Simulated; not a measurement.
# Cs2LiInF6, a composed functional: a self-consistent calculation at fixed positions

Program: an electronic-structure code (development build), plane waves with its own PAW datasets. The cell is a known structure type with other elements put in, then strained and with its atoms displaced. It was generated, and needn't be a real material.

## Input

Lengths are in Å, energies in eV and positions fractional. Keys for the starting density, mixing and convergence are left out.

```yaml
crystal:
  lattice:
    - [0.027843, 4.247004, 4.18335]
    - [4.280212, -0.017992, 4.229185]
    - [4.255132, 4.267759, 0.007087]
  atoms:
    - { symbol: Cs, position: [0.253243, 0.251291, 0.237098] }
    - { symbol: Cs, position: [0.763886, 0.74262, 0.734187] }
    - { symbol: Li, position: [0.48991, 0.502723, 0.516833] }
    - { symbol: In, position: [0.015885, 0.993184, 0.999044] }
    - { symbol: F, position: [0.75407, 0.240675, 0.245739] }
    - { symbol: F, position: [0.222274, 0.776093, 0.231868] }
    - { symbol: F, position: [0.251256, 0.744904, 0.757267] }
    - { symbol: F, position: [0.779765, 0.216952, 0.765745] }
    - { symbol: F, position: [0.228614, 0.238965, 0.765117] }
    - { symbol: F, position: [0.762209, 0.758481, 0.232718] }
kpoints:
  mp_grid: { grid: [4, 4, 4], shift: [0.5, 0.5, 0.0] }
magnetization:
  spin_polarized: false
scf:
  occupations: { method: gaussian, width: 0.036 }
  lower_state_search: "off"
hamiltonian:
  pseudopotentials: { kind: paw }
  xc: { exchange: slater, correlation: lyp }
basis:
  ecutwfc: 420
```

## Result

- Free energy: -21194.8935 eV per cell, -2119.4894 eV per atom (its zero depends on the PAW datasets)
- Energy extrapolated to zero smearing: -21194.8935 eV per cell
- Valence electrons: 76
- k-points at the start of the run: 32
- Spin: not polarised

Electrons near each atom are the smooth valence density's integral over a sphere (radii in Å: Cs 1.40, Li 1.40, In 1.40, F 0.96). The spheres may overlap, only waves up to 11 Å⁻¹ are summed, and the values aren't ionic charges.

| Atom | Electrons |
|---|---|
| Cs 1 | 6.69 |
| Cs 2 | 6.69 |
| Li 3 | 2.71 |
| In 4 | 12.30 |
| F 5 | 6.66 |
| F 6 | 6.74 |
| F 7 | 6.68 |
| F 8 | 6.69 |
| F 9 | 6.71 |
| F 10 | 6.67 |

Long-wave Fourier components of the smooth valence density, as its integral over the cell times exp(-iG·r), in electrons:

| h k l | d, Å | Re | Im |
|---|---|---|---|
| 0 1 0 | 4.931 | 10.8 | 0.52 |
| 1 1 1 | 4.903 | 10.5 | -0.26 |
| 0 0 1 | 4.892 | 10.8 | 0.29 |
| 1 0 0 | 4.860 | 11.9 | -1.07 |
| 1 0 1 | 4.266 | 14.5 | -1.23 |
| 0 1 1 | 4.253 | 14.0 | -0.80 |
| 1 1 0 | 4.202 | 14.2 | 0.00 |
| 1 1 2 | 3.013 | 4.47 | 0.34 |
| 1 -1 0 | 3.011 | 4.95 | -0.15 |
| 1 2 1 | 3.008 | 4.35 | -0.54 |
| 0 1 -1 | 3.008 | 4.88 | 0.45 |
| 2 1 1 | 2.980 | 4.73 | -2.03 |
| 1 0 -1 | 2.971 | 4.21 | -1.62 |
| 1 -1 1 | 2.577 | 0.88 | -0.73 |

This state isn't known to be the ground state.
